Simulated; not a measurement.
# KClO4, PBE: a self-consistent calculation at fixed positions

Program: an electronic-structure code (development build), plane waves with its own PAW datasets. The cell is disordered. It was generated, and needn't be a real material.

## Input

Lengths are in Å, energies in eV and positions fractional. Keys for the starting density, mixing and convergence are left out.

```yaml
crystal:
  lattice:
    - [5.335404, 0.400123, -0.125969]
    - [0.686228, 5.167027, -0.692652]
    - [0.26662, 0.242259, 4.099143]
  atoms:
    - { symbol: K, position: [0.952483, 0.762944, 0.437028] }
    - { symbol: Cl, position: [0.328424, 0.059178, 0.857461] }
    - { symbol: O, position: [0.508513, 0.66313, 0.046186] }
    - { symbol: O, position: [0.670337, 0.322936, 0.43949] }
    - { symbol: O, position: [0.86721, 0.200971, 0.98001] }
    - { symbol: O, position: [0.319877, 0.242396, 0.371921] }
kpoints:
  mp_grid: { grid: [4, 4, 5], shift: [0.0, 0.0, 0.0] }
magnetization:
  spin_polarized: false
scf:
  occupations: { method: fermi_dirac }
  lower_state_search: "off"
hamiltonian:
  pseudopotentials: { kind: paw }
  xc: pbe
basis:
  ecutwfc: 420
```

## Result

- Free energy: -4871.5311 eV per cell, -811.9219 eV per atom (its zero depends on the PAW datasets)
- Energy extrapolated to zero smearing: -4871.4173 eV per cell
- Valence electrons: 40
- k-points at the start of the run: 42
- Spin: not polarised

Electrons near each atom are the smooth valence density's integral over a sphere (radii in Å: K 1.40, Cl 1.28, O 0.95). The spheres may overlap, only waves up to 11 Å⁻¹ are summed, and the values aren't ionic charges.

| Atom | Electrons |
|---|---|
| K 1 | 7.79 |
| Cl 2 | 5.83 |
| O 3 | 5.17 |
| O 4 | 5.09 |
| O 5 | 5.16 |
| O 6 | 5.19 |

Long-wave Fourier components of the smooth valence density, as its integral over the cell times exp(-iG·r), in electrons:

| h k l | d, Å | Re | Im |
|---|---|---|---|
| 1 0 0 | 5.227 | -2.50 | 1.50 |
| 0 1 0 | 5.130 | 2.23 | -5.58 |
| 1 1 0 | 4.120 | 2.48 | -1.31 |
| 0 0 1 | 4.099 | -1.13 | -5.08 |
| 1 -1 0 | 3.328 | 3.31 | -6.80 |
| 0 1 -1 | 3.328 | 2.45 | -3.61 |
| 1 0 1 | 3.324 | -2.61 | -0.33 |
| 1 0 -1 | 3.135 | -4.90 | -1.15 |
| 0 1 1 | 3.090 | 2.45 | 4.22 |
| 1 1 -1 | 2.925 | 0.14 | -12.1 |
| 1 1 1 | 2.886 | 7.78 | -12.4 |
| 1 -1 1 | 2.702 | -3.23 | 9.50 |
| 2 0 0 | 2.613 | 1.02 | 7.87 |
| 0 2 0 | 2.565 | -13.0 | -4.06 |

This state isn't known to be the ground state.
